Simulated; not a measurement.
# HZn5, PBE: a self-consistent calculation at fixed positions

Program: an electronic-structure code (development build), plane waves with its own PAW datasets. The cell is a known structure type with other elements put in, at an estimated volume. It was generated, and needn't be a real material.

## Input

Lengths are in Å, energies in eV and positions fractional. Keys for the starting density, mixing and convergence are left out.

```yaml
crystal:
  lattice:
    - [4.929943, 0.0, 0.0]
    - [-2.464972, 4.26946, 0.0]
    - [0.0, 0.0, 3.840293]
  atoms:
    - { symbol: H, position: [0.0, 0.0, 0.0] }
    - { symbol: Zn, position: [0.3333, 0.6667, 0.0] }
    - { symbol: Zn, position: [0.6666, 0.3333, 0.0] }
    - { symbol: Zn, position: [0.5, 0.0, 0.5] }
    - { symbol: Zn, position: [0.5, 0.5, 0.5] }
    - { symbol: Zn, position: [0.0, 0.5, 0.5] }
kpoints:
  mp_grid: { grid: [4, 4, 5], shift: [0.0, 0.0, 0.5] }
magnetization:
  spin_polarized: false
scf:
  occupations: { method: gaussian, width: 0.0704 }
  lower_state_search: "off"
hamiltonian:
  pseudopotentials: { kind: paw }
  xc: pbe
basis:
  ecutwfc: 420
```

## Result

- Free energy: -16607.0534 eV per cell, -2767.8422 eV per atom (its zero depends on the PAW datasets)
- Energy extrapolated to zero smearing: -16607.0505 eV per cell
- Valence electrons: 61
- k-points at the start of the run: 21
- Spin: not polarised

Electrons near each atom are the smooth valence density's integral over a sphere (radii in Å: H 0.66, Zn 1.40). The spheres may overlap, only waves up to 11 Å⁻¹ are summed, and the values aren't ionic charges.

| Atom | Electrons |
|---|---|
| H 1 | 0.49 |
| Zn 2 | 11.70 |
| Zn 3 | 11.70 |
| Zn 4 | 11.74 |
| Zn 5 | 11.74 |
| Zn 6 | 11.74 |

Long-wave Fourier components of the smooth valence density, as its integral over the cell times exp(-iG·r), in electrons:

| h k l | d, Å | Re | Im |
|---|---|---|---|
| 0 1 0 | 4.269 | -18.8 | 0.00 |
| 1 0 0 | 4.269 | -18.8 | 0.00 |
| 1 -1 0 | 4.269 | -18.8 | 0.00 |
| 0 0 1 | 3.840 | -8.53 | 0.00 |
| 0 1 1 | 2.855 | 0.67 | 0.00 |
| 0 1 -1 | 2.855 | 0.67 | 0.00 |
| 1 0 1 | 2.855 | 0.66 | 0.00 |
| 1 0 -1 | 2.855 | 0.66 | 0.00 |
| 1 -1 1 | 2.855 | 0.66 | 0.00 |
| 1 -1 -1 | 2.855 | 0.66 | 0.00 |
| 1 -2 0 | 2.465 | 8.10 | 0.00 |
| 1 1 0 | 2.465 | 8.10 | 0.00 |
| 2 -1 0 | 2.465 | 8.10 | 0.01 |
| 0 2 0 | 2.135 | 13.9 | 0.00 |

This state isn't known to be the ground state.
